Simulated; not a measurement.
# CsC3O3F3, r2SCAN: a self-consistent calculation at fixed positions

Program: an electronic-structure code (development build), plane waves with its own PAW datasets. The system is an isolated atom, molecule or cluster in a periodic box.

## Input

Lengths are in Å, energies in eV and positions fractional. Keys for the starting density, mixing and convergence are left out.

```yaml
crystal:
  lattice:
    - [15.529817, 0.0, 0.0]
    - [0.0, 16.461159, 0.0]
    - [0.0, 0.0, 15.411009]
  atoms:
    - { symbol: Cs, position: [0.486467136, 0.495392737, 0.499542656] }
    - { symbol: C, position: [0.362066715, 0.648462494, 0.495338257] }
    - { symbol: O, position: [0.310985974, 0.706609054, 0.496133837] }
    - { symbol: C, position: [0.632945218, 0.612039058, 0.56619053] }
    - { symbol: O, position: [0.689014026, 0.652232985, 0.58874029] }
    - { symbol: C, position: [0.605385906, 0.348750556, 0.507205606] }
    - { symbol: O, position: [0.656563133, 0.293390946, 0.506010362] }
    - { symbol: F, position: [0.335628849, 0.387671195, 0.43328367] }
    - { symbol: F, position: [0.537694964, 0.530458114, 0.31338344] }
    - { symbol: F, position: [0.430465853, 0.463159929, 0.68661656] }
kpoints:
  mp_grid: { grid: [1, 1, 1], shift: [0.0, 0.0, 0.0] }
magnetization:
  spin_polarized: false
scf:
  occupations: { method: fermi_dirac, width: 0.0491 }
  lower_state_search: "off"
hamiltonian:
  pseudopotentials: { kind: paw }
  xc: r2scan
basis:
  ecutwfc: 500
```

## Result

- Free energy: -10562.3717 eV per cell, -1056.2372 eV per atom (its zero depends on the PAW datasets)
- Energy extrapolated to zero smearing: -10562.2278 eV per cell
- Valence electrons: 60
- k-points at the start of the run: 1
- Spin: not polarised

Electrons near each atom are the smooth valence density's integral over a sphere (radii in Å: Cs 1.40, C 1.06, O 0.95, F 0.96). The spheres may overlap, only waves up to 11 Å⁻¹ are summed, and the values aren't ionic charges.

| Atom | Electrons |
|---|---|
| Cs 1 | 6.69 |
| C 2 | 4.15 |
| O 3 | 5.79 |
| C 4 | 4.65 |
| O 5 | 5.96 |
| C 6 | 4.32 |
| O 7 | 5.84 |
| F 8 | 6.42 |
| F 9 | 6.43 |
| F 10 | 6.43 |

Long-wave Fourier components of the smooth valence density, as its integral over the cell times exp(-iG·r), in electrons:

| h k l | d, Å | Re | Im |
|---|---|---|---|
| 0 1 0 | 16.461 | -41.7 | 2.14 |
| 1 0 0 | 15.530 | -41.0 | -0.98 |
| 0 0 1 | 15.411 | -48.2 | 1.89 |
| 1 1 0 | 11.296 | 34.3 | 2.63 |
| 1 -1 0 | 11.296 | 28.5 | 1.05 |
| 0 1 1 | 11.250 | 29.1 | -2.45 |
| 0 1 -1 | 11.250 | 33.2 | -1.01 |
| 1 0 1 | 10.939 | 28.5 | 0.33 |
| 1 0 -1 | 10.939 | 33.8 | 1.07 |
| 1 1 1 | 9.111 | -26.9 | -4.02 |
| 1 1 -1 | 9.111 | -26.9 | -0.34 |
| 1 -1 1 | 9.111 | -17.0 | 1.18 |
| 1 -1 -1 | 9.111 | -18.4 | -1.99 |
| 0 2 0 | 8.231 | 7.76 | -1.21 |

This state isn't known to be the ground state.
